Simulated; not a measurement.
# N2TaNi2, PBE: a self-consistent calculation at fixed positions

Program: an electronic-structure code (development build), plane waves with its own PAW datasets. The cell is a known structure type with other elements put in, then strained and with its atoms displaced. It was generated, and needn't be a real material.

## Input

Lengths are in Å, energies in eV and positions fractional. Keys for the starting density, mixing and convergence are left out.

```yaml
crystal:
  lattice:
    - [0.094938, 3.382619, -0.009717]
    - [3.435043, 0.094938, 0.017319]
    - [1.745352, 1.749797, -3.921932]
  atoms:
    - { symbol: "N", position: [0.387498, 0.406612, 0.211644] }
    - { symbol: "N", position: [0.599366, 0.668258, 0.747165] }
    - { symbol: Ta, position: [0.062163, 0.993202, 0.962533] }
    - { symbol: Ni, position: [0.742427, 0.220252, 0.521607] }
    - { symbol: Ni, position: [0.218468, 0.69576, 0.534013] }
kpoints:
  mp_grid: { grid: [6, 6, 5], shift: [0.0, 0.0, 0.5] }
magnetization:
  spin_polarized: false
scf:
  occupations: { method: fermi_dirac }
  lower_state_search: "off"
hamiltonian:
  pseudopotentials: { kind: paw }
  xc: pbe
basis:
  ecutwfc: 420
```

## Result

- Free energy: -22374.9888 eV per cell, -4474.9978 eV per atom (its zero depends on the PAW datasets)
- Energy extrapolated to zero smearing: -22374.9405 eV per cell
- Valence electrons: 59
- k-points at the start of the run: 92
- Spin: not polarised

Electrons near each atom are the smooth valence density's integral over a sphere (radii in Å: N 1.02, Ta 1.40, Ni 1.38). The spheres may overlap, only waves up to 11 Å⁻¹ are summed, and the values aren't ionic charges.

| Atom | Electrons |
|---|---|
| N 1 | 4.81 |
| N 2 | 5.12 |
| Ta 3 | 11.49 |
| Ni 4 | 19.11 |
| Ni 5 | 19.03 |

Long-wave Fourier components of the smooth valence density, as its integral over the cell times exp(-iG·r), in electrons:

| h k l | d, Å | Re | Im |
|---|---|---|---|
| 0 0 1 | 3.925 | -20.7 | 7.41 |
| 0 1 0 | 3.156 | 0.33 | 0.77 |
| 0 1 1 | 3.132 | 2.19 | 2.61 |
| 1 0 1 | 3.110 | 1.04 | -1.79 |
| 1 0 0 | 3.097 | 3.00 | -2.63 |
| 1 1 1 | 2.477 | -13.3 | -6.09 |
| 1 -1 0 | 2.343 | -14.3 | 2.73 |
| 1 1 0 | 2.098 | 23.9 | 6.81 |
| 1 1 2 | 2.092 | 26.1 | 1.33 |
| 0 1 -1 | 2.091 | 8.56 | -0.63 |
| 1 0 2 | 2.075 | 6.19 | 1.12 |
| 0 1 2 | 2.071 | 5.32 | 1.93 |
| 1 0 -1 | 2.063 | 2.79 | -3.09 |
| 1 -1 1 | 2.022 | 23.3 | -7.44 |

This state isn't known to be the ground state.
